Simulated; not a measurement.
# O6Ba2Ti2, PBE +U: a self-consistent calculation at fixed positions

Program: an electronic-structure code (development build), plane waves with its own PAW datasets. The cell is a known structure type with other elements put in, at an estimated volume. It was generated, and needn't be a real material.

## Input

Lengths are in Å, energies in eV and positions fractional. Keys for the starting density, mixing and convergence are left out.

```yaml
crystal:
  lattice:
    - [2.874732, 4.97918, 0.0]
    - [-2.874732, 4.97918, 0.0]
    - [0.0, 0.0, 4.957499]
  atoms:
    - { symbol: O, position: [0.83333, 0.83333, 0.25] }
    - { symbol: O, position: [0.16667, 0.66666, 0.75] }
    - { symbol: O, position: [0.33334, 0.83333, 0.25] }
    - { symbol: O, position: [0.16667, 0.16667, 0.75] }
    - { symbol: O, position: [0.83333, 0.33334, 0.25] }
    - { symbol: O, position: [0.66666, 0.16667, 0.75] }
    - { symbol: Ba, position: [0.3333, 0.3334, 0.25] }
    - { symbol: Ba, position: [0.6666, 0.6667, 0.75] }
    - { symbol: Ti, position: [0.0, 0.0, 0.0] }
    - { symbol: Ti, position: [0.0, 0.0, 0.5] }
kpoints:
  mp_grid: { grid: [4, 4, 4], shift: [0.0, 0.0, 0.5] }
magnetization:
  spin_polarized: true
scf:
  occupations: { method: fermi_dirac }
hamiltonian:
  pseudopotentials: { kind: paw }
  xc: pbe
  hubbard:
    projectors: all-electron-ortho-atomic
    sites: [{ species: Ti, l: d, u_eff: 1.36 }]
    double_counting: amf
basis:
  ecutwfc: 420
```

## Result

- Free energy: -20316.3553 eV per cell, -2031.6355 eV per atom (its zero depends on the PAW datasets)
- Energy extrapolated to zero smearing: -20316.3522 eV per cell
- Valence electrons: 80
- k-points at the start of the run: 14
- Spin: collinear, with every site's spin moment under 0.01 μB

Electrons near each atom are the smooth valence density's integral over a sphere (radii in Å: O 0.95, Ba 1.40, Ti 1.40). The spheres may overlap, only waves up to 11 Å⁻¹ are summed, and the values aren't ionic charges.

| Atom | Electrons |
|---|---|
| O 1 | 5.62 |
| O 2 | 5.62 |
| O 3 | 5.62 |
| O 4 | 5.62 |
| O 5 | 5.62 |
| O 6 | 5.62 |
| Ba 7 | 7.37 |
| Ba 8 | 7.37 |
| Ti 9 | 11.56 |
| Ti 10 | 11.56 |

Long-wave Fourier components of the smooth valence density, as its integral over the cell times exp(-iG·r), in electrons:

| h k l | d, Å | Re | Im |
|---|---|---|---|
| 0 1 0 | 4.979 | 18.2 | 0.00 |
| 1 0 0 | 4.979 | 18.2 | 0.00 |
| 1 1 0 | 4.979 | 18.2 | 0.00 |
| 0 1 1 | 3.513 | 0.84 | 0.00 |
| 0 1 -1 | 3.513 | -0.84 | 0.00 |
| 1 0 1 | 3.513 | 0.84 | 0.00 |
| 1 0 -1 | 3.513 | -0.84 | 0.00 |
| 1 1 1 | 3.513 | -0.84 | 0.00 |
| 1 1 -1 | 3.513 | 0.84 | 0.00 |
| 1 -1 0 | 2.875 | 11.5 | 0.00 |
| 1 2 0 | 2.875 | 11.5 | 0.00 |
| 2 1 0 | 2.875 | 11.5 | 0.00 |
| 0 2 0 | 2.490 | -1.63 | 0.00 |
| 2 0 0 | 2.490 | -1.63 | 0.00 |

This state isn't known to be the ground state.
